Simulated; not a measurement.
# DyO6Sr2Re, PBE: a self-consistent calculation at fixed positions

Program: an electronic-structure code (development build), plane waves with its own PAW datasets. The cell is a known structure type with other elements put in, at an estimated volume. It was generated, and needn't be a real material.

## Input

Lengths are in Å, energies in eV and positions fractional. Keys for the starting density, mixing and convergence are left out.

```yaml
crystal:
  lattice:
    - [0.0, 4.15353382, 4.15353382]
    - [4.15353382, 0.0, 4.15353382]
    - [4.15353382, 4.15353382, 0.0]
  atoms:
    - { symbol: Dy, position: [0.5, 0.5, 0.5] }
    - { symbol: O, position: [0.75, 0.25, 0.25] }
    - { symbol: O, position: [0.25, 0.75, 0.25] }
    - { symbol: O, position: [0.25, 0.75, 0.75] }
    - { symbol: O, position: [0.75, 0.25, 0.75] }
    - { symbol: O, position: [0.25, 0.25, 0.75] }
    - { symbol: O, position: [0.75, 0.75, 0.25] }
    - { symbol: Sr, position: [0.25, 0.25, 0.25] }
    - { symbol: Sr, position: [0.75, 0.75, 0.75] }
    - { symbol: Re, position: [0.0, 0.0, 0.0] }
kpoints:
  mp_grid: { grid: [4, 4, 4], shift: [0.0, 0.0, 0.0] }
magnetization:
  spin_polarized: true
scf:
  occupations: { method: fermi_dirac, width: 0.0323 }
hamiltonian:
  pseudopotentials: { kind: paw }
  xc: pbe
basis:
  ecutwfc: 420
```

## Result

- Free energy: -31975.9923 eV per cell, -3197.5992 eV per atom (its zero depends on the PAW datasets)
- Energy extrapolated to zero smearing: -31975.9854 eV per cell
- Valence electrons: 91
- k-points at the start of the run: 8
- Spin: collinear
- Total spin moment of the cell: about 3.0 μB

Electrons near each atom are the smooth valence density's integral over a sphere (radii in Å: Dy 1.40, O 0.95, Sr 1.40, Re 1.40). The spheres may overlap, only waves up to 11 Å⁻¹ are summed, and the values aren't ionic charges. The spin moments are the program's own, from other spheres that don't overlap.

| Atom | Electrons | Spin moment, μB |
|---|---|---|
| Dy 1 | 18.62 | 5.00 |
| O 2 | 5.69 | -0.01 |
| O 3 | 5.69 | -0.01 |
| O 4 | 5.69 | -0.01 |
| O 5 | 5.69 | -0.01 |
| O 6 | 5.69 | -0.01 |
| O 7 | 5.69 | -0.01 |
| Sr 8 | 7.95 | -0.01 |
| Sr 9 | 7.95 | -0.01 |
| Re 10 | 13.69 | -1.18 |

Long-wave Fourier components of the smooth valence density, as the integral over the cell of the density times exp(-iG·r), in electrons:

| h k l | d, Å | Re | Im |
|---|---|---|---|
| 0 0 1 | 4.796 | -4.76 | 0.00 |
| 0 1 0 | 4.796 | -4.76 | 0.00 |
| 1 0 0 | 4.796 | -4.76 | 0.00 |
| 1 1 1 | 4.796 | -4.76 | 0.00 |
| 0 1 1 | 4.154 | 23.6 | 0.00 |
| 1 0 1 | 4.154 | 23.6 | 0.00 |
| 1 1 0 | 4.154 | 23.6 | 0.00 |
| 0 1 -1 | 2.937 | 20.3 | 0.00 |
| 1 0 -1 | 2.937 | 20.3 | 0.00 |
| 1 1 2 | 2.937 | 20.3 | 0.00 |
| 1 2 1 | 2.937 | 20.3 | 0.00 |
| 1 -1 0 | 2.937 | 20.3 | 0.00 |
| 2 1 1 | 2.937 | 20.3 | 0.00 |
| 0 1 2 | 2.505 | -4.29 | 0.00 |

This state isn't known to be the ground state. An open f shell has many self-consistent states, and a run often ends in a higher one.
